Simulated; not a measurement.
# Ga2Ho, r2SCAN: a self-consistent calculation at fixed positions

Program: an electronic-structure code (development build), plane waves with its own PAW datasets. The cell is a known structure type with other elements put in, at an estimated volume. It was generated, and needn't be a real material.

## Input

Lengths are in Å, energies in eV and positions fractional. Keys for the starting density, mixing and convergence are left out.

```yaml
crystal:
  lattice:
    - [4.159677, 0.0, 0.0]
    - [-2.079839, 3.602387, 0.0]
    - [0.0, 0.0, 4.165509]
  atoms:
    - { symbol: Ga, position: [0.3333, 0.6667, 0.5] }
    - { symbol: Ga, position: [0.6666, 0.3333, 0.5] }
    - { symbol: Ho, position: [0.0, 0.0, 0.0] }
kpoints:
  mp_grid: { grid: [5, 5, 4], shift: [0.0, 0.0, 0.5] }
magnetization:
  spin_polarized: false
scf:
  occupations: { method: fermi_dirac, width: 0.021 }
  lower_state_search: standard
hamiltonian:
  pseudopotentials: { kind: paw }
  xc: r2scan
basis:
  ecutwfc: 500
```

## Result

- Free energy: -18910.2394 eV per cell, -6303.4131 eV per atom (its zero depends on the PAW datasets)
- Energy extrapolated to zero smearing: -18910.2167 eV per cell
- Valence electrons: 47
- k-points at the start of the run: 50 (the crystal's symmetry wasn't imposed)
- Spin: not polarised

Electrons near each atom are the smooth valence density's integral over a sphere (radii in Å: Ga 1.40, Ho 1.40). The spheres may overlap, only waves up to 11 Å⁻¹ are summed, and the values aren't ionic charges.

| Atom | Electrons |
|---|---|
| Ga 1 | 12.44 |
| Ga 2 | 12.44 |
| Ho 3 | 18.90 |

Long-wave Fourier components of the smooth valence density, as its integral over the cell times exp(-iG·r), in electrons:

| h k l | d, Å | Re | Im |
|---|---|---|---|
| 0 0 1 | 4.165 | -4.93 | 0.00 |
| 0 1 0 | 3.602 | 5.05 | 0.00 |
| 1 -1 0 | 3.602 | 5.04 | 0.00 |
| 1 0 0 | 3.602 | 5.05 | 0.00 |
| 0 1 1 | 2.725 | 21.2 | 0.00 |
| 0 1 -1 | 2.725 | 21.2 | 0.00 |
| 1 -1 1 | 2.725 | 21.2 | 0.00 |
| 1 -1 -1 | 2.725 | 21.2 | 0.00 |
| 1 0 1 | 2.725 | 21.2 | 0.00 |
| 1 0 -1 | 2.725 | 21.2 | 0.00 |
| 0 0 2 | 2.083 | 24.1 | 0.00 |
| 1 -2 0 | 2.080 | 24.0 | 0.00 |
| 1 1 0 | 2.080 | 24.0 | 0.00 |
| 2 -1 0 | 2.080 | 24.0 | 0.01 |

This state isn't known to be the ground state.
